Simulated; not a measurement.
# Sc2Au2Si2, a composed functional: a self-consistent calculation at fixed positions

Program: an electronic-structure code (development build), plane waves with its own PAW datasets. The cell is a known structure type with other elements put in, at an estimated volume, with no exact symmetry. It was generated, and needn't be a real material.

## Input

Lengths are in Å, energies in eV and positions fractional. Keys for the starting density, mixing and convergence are left out.

```yaml
crystal:
  lattice:
    - [4.19556855, 0.0497277, 0.06213941]
    - [-2.05471854, 3.72470688, -0.08530309]
    - [0.10036462, -0.10114609, 6.55453178]
  atoms:
    - { symbol: Sc, position: [0.026437, 0.008351, 0.492187] }
    - { symbol: Au, position: [0.648147, 0.3141, 0.221333] }
    - { symbol: Au, position: [0.660863, 0.313699, 0.781794] }
    - { symbol: Sc, position: [0.003002, 0.978268, 0.005782] }
    - { symbol: Si, position: [0.341943, 0.707662, 0.301909] }
    - { symbol: Si, position: [0.342582, 0.664934, 0.702699] }
kpoints:
  mp_grid: { grid: [5, 5, 3], shift: [0.5, 0.5, 0.0] }
magnetization:
  spin_polarized: false
scf:
  occupations: { method: fermi_dirac, width: 0.068 }
  lower_state_search: "off"
hamiltonian:
  pseudopotentials: { kind: paw }
  xc:
    exchange: { pbe: { weight: 1.0, kappa: 0.474, mu: 0.2097 } }
    correlation: lyp
basis:
  ecutwfc: 420
```

## Result

- Free energy: -31730.1920 eV per cell, -5288.3653 eV per atom (its zero depends on the PAW datasets)
- Energy extrapolated to zero smearing: -31730.1830 eV per cell
- Valence electrons: 68
- k-points at the start of the run: 38
- Spin: not polarised

Electrons near each atom are the smooth valence density's integral over a sphere (radii in Å: Sc 1.40, Au 1.40, Si 1.40). The spheres may overlap, only waves up to 11 Å⁻¹ are summed, and the values aren't ionic charges.

| Atom | Electrons |
|---|---|
| Sc 1 | 9.74 |
| Au 2 | 18.18 |
| Au 3 | 18.14 |
| Sc 4 | 9.63 |
| Si 5 | 3.69 |
| Si 6 | 3.59 |

Long-wave Fourier components of the smooth valence density, as the integral over the cell of the density times exp(-iG·r), in electrons:

| h k l | d, Å | Re | Im |
|---|---|---|---|
| 0 0 1 | 6.550 | 4.52 | -0.84 |
| 0 1 0 | 3.748 | 2.74 | -21.5 |
| 1 0 0 | 3.697 | -2.64 | 18.3 |
| 1 -1 0 | 3.623 | -1.94 | -22.0 |
| 0 1 -1 | 3.296 | -1.74 | -3.06 |
| 0 0 2 | 3.275 | -12.0 | 0.71 |
| 1 0 1 | 3.237 | -2.69 | 5.88 |
| 1 -1 1 | 3.227 | -2.97 | -6.02 |
| 0 1 1 | 3.211 | -1.46 | -4.70 |
| 1 0 -1 | 3.204 | -1.52 | 5.33 |
| 1 -1 -1 | 3.116 | -1.22 | -3.64 |
| 0 1 -2 | 2.504 | 17.6 | 16.0 |
| 1 -1 2 | 2.481 | 20.7 | 12.4 |
| 1 0 2 | 2.466 | 20.5 | -14.6 |

This state isn't known to be the ground state.
